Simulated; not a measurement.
# BeSi2, PBE: a self-consistent calculation at fixed positions

Program: an electronic-structure code (development build), plane waves with its own PAW datasets. The cell is a known structure type with other elements put in, then strained and with its atoms displaced. It was generated, and needn't be a real material.

## Input

Lengths are in Å, energies in eV and positions fractional. Keys for the starting density, mixing and convergence are left out.

```yaml
crystal:
  lattice:
    - [0.00114, 3.065333, -9.4e-05]
    - [3.065528, 0.00114, 0.000984]
    - [1.532128, 1.533352, -3.764803]
  atoms:
    - { symbol: Be, position: [0.025164, 0.005924, 0.011214] }
    - { symbol: Si, position: [0.308282, 0.369625, 0.373311] }
    - { symbol: Si, position: [0.717559, 0.656138, 0.629627] }
kpoints:
  mp_grid: { grid: [6, 6, 5], shift: [0.5, 0.5, 0.5] }
magnetization:
  spin_polarized: false
scf:
  occupations: { method: fermi_dirac }
  lower_state_search: "off"
hamiltonian:
  pseudopotentials: { kind: paw }
  xc: pbe
basis:
  ecutwfc: 420
```

## Result

- Free energy: -1362.1891 eV per cell, -454.0630 eV per atom (its zero depends on the PAW datasets)
- Energy extrapolated to zero smearing: -1362.1644 eV per cell
- Valence electrons: 10
- k-points at the start of the run: 90
- Spin: not polarised

Electrons near each atom are the smooth valence density's integral over a sphere (radii in Å: Be 1.31, Si 1.40). The spheres may overlap, only waves up to 11 Å⁻¹ are summed, and the values aren't ionic charges.

| Atom | Electrons |
|---|---|
| Be 1 | 2.02 |
| Si 2 | 3.93 |
| Si 3 | 3.92 |

Long-wave Fourier components of the smooth valence density, as its integral over the cell times exp(-iG·r), in electrons:

| h k l | d, Å | Re | Im |
|---|---|---|---|
| 0 0 1 | 3.765 | -1.65 | -0.05 |
| 0 1 0 | 2.840 | -0.70 | 0.09 |
| 1 0 1 | 2.839 | -0.45 | -0.04 |
| 1 0 0 | 2.839 | 0.01 | -0.04 |
| 0 1 1 | 2.839 | 0.32 | -0.04 |
| 1 1 1 | 2.168 | 0.45 | -0.09 |
| 1 -1 0 | 2.167 | 0.39 | -0.01 |
| 0 1 -1 | 1.943 | -0.05 | 0.01 |
| 1 0 2 | 1.942 | -0.09 | 0.01 |
| 1 0 -1 | 1.942 | -0.12 | 0.01 |
| 0 1 2 | 1.942 | -0.16 | 0.01 |
| 0 0 2 | 1.883 | 0.06 | 0.00 |
| 1 1 2 | 1.879 | 0.05 | -0.02 |
| 1 -1 -1 | 1.878 | 0.12 | 0.00 |

This state isn't known to be the ground state.
